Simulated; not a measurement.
# TmPt3, r2SCAN: a self-consistent calculation at fixed positions

Program: an electronic-structure code (development build), plane waves with its own PAW datasets. The cell is strained, with displaced atoms. It was generated, and needn't be a real material.

## Input

Lengths are in Å, energies in eV and positions fractional. Keys for the starting density, mixing and convergence are left out.

```yaml
crystal:
  lattice:
    - [3.92067, -0.003038, 0.015093]
    - [-0.003038, 3.920681, 0.005694]
    - [0.015093, 0.005694, 3.929098]
  atoms:
    - { symbol: Tm, position: [0.958682, 0.040909, 0.979362] }
    - { symbol: Pt, position: [0.02494, 0.512628, 0.467772] }
    - { symbol: Pt, position: [0.483845, 0.988042, 0.469204] }
    - { symbol: Pt, position: [0.51756, 0.496395, 0.987087] }
kpoints:
  mp_grid: { grid: [5, 5, 5], shift: [0.5, 0.5, 0.5] }
magnetization:
  spin_polarized: false
scf:
  occupations: { method: cold, width: 0.0976 }
  lower_state_search: standard
hamiltonian:
  pseudopotentials: { kind: paw }
  xc: r2scan
basis:
  ecutwfc: 500
```

## Result

- Free energy: -50534.4148 eV per cell, -12633.6037 eV per atom (its zero depends on the PAW datasets)
- Energy extrapolated to zero smearing: -50534.4154 eV per cell
- Valence electrons: 77
- k-points at the start of the run: 63
- Spin: not polarised

Electrons near each atom are the smooth valence density's integral over a sphere (radii in Å: Tm 1.40, Pt 1.40). The spheres may overlap, only waves up to 11 Å⁻¹ are summed, and the values aren't ionic charges.

| Atom | Electrons |
|---|---|
| Tm 1 | 21.48 |
| Pt 2 | 17.29 |
| Pt 3 | 17.30 |
| Pt 4 | 17.35 |

Long-wave Fourier components of the smooth valence density, as its integral over the cell times exp(-iG·r), in electrons:

| h k l | d, Å | Re | Im |
|---|---|---|---|
| 0 0 1 | 3.929 | 5.10 | -1.82 |
| 0 1 0 | 3.921 | 4.18 | -2.86 |
| 1 0 0 | 3.921 | 4.15 | 2.71 |
| 1 0 1 | 2.786 | 3.37 | 8.50 |
| 0 1 1 | 2.779 | 5.14 | -4.41 |
| 1 -1 0 | 2.775 | 2.90 | 6.60 |
| 0 1 -1 | 2.771 | 3.50 | -6.68 |
| 1 1 0 | 2.770 | 5.32 | -0.26 |
| 1 0 -1 | 2.765 | 5.58 | 6.49 |
| 1 1 1 | 2.272 | 35.8 | 4.23 |
| 1 -1 1 | 2.270 | 33.5 | 10.1 |
| 1 -1 -1 | 2.263 | 34.7 | -0.25 |
| 1 1 -1 | 2.256 | 35.2 | -6.36 |
| 0 0 2 | 1.964 | 28.4 | 8.66 |

This state isn't known to be the ground state.
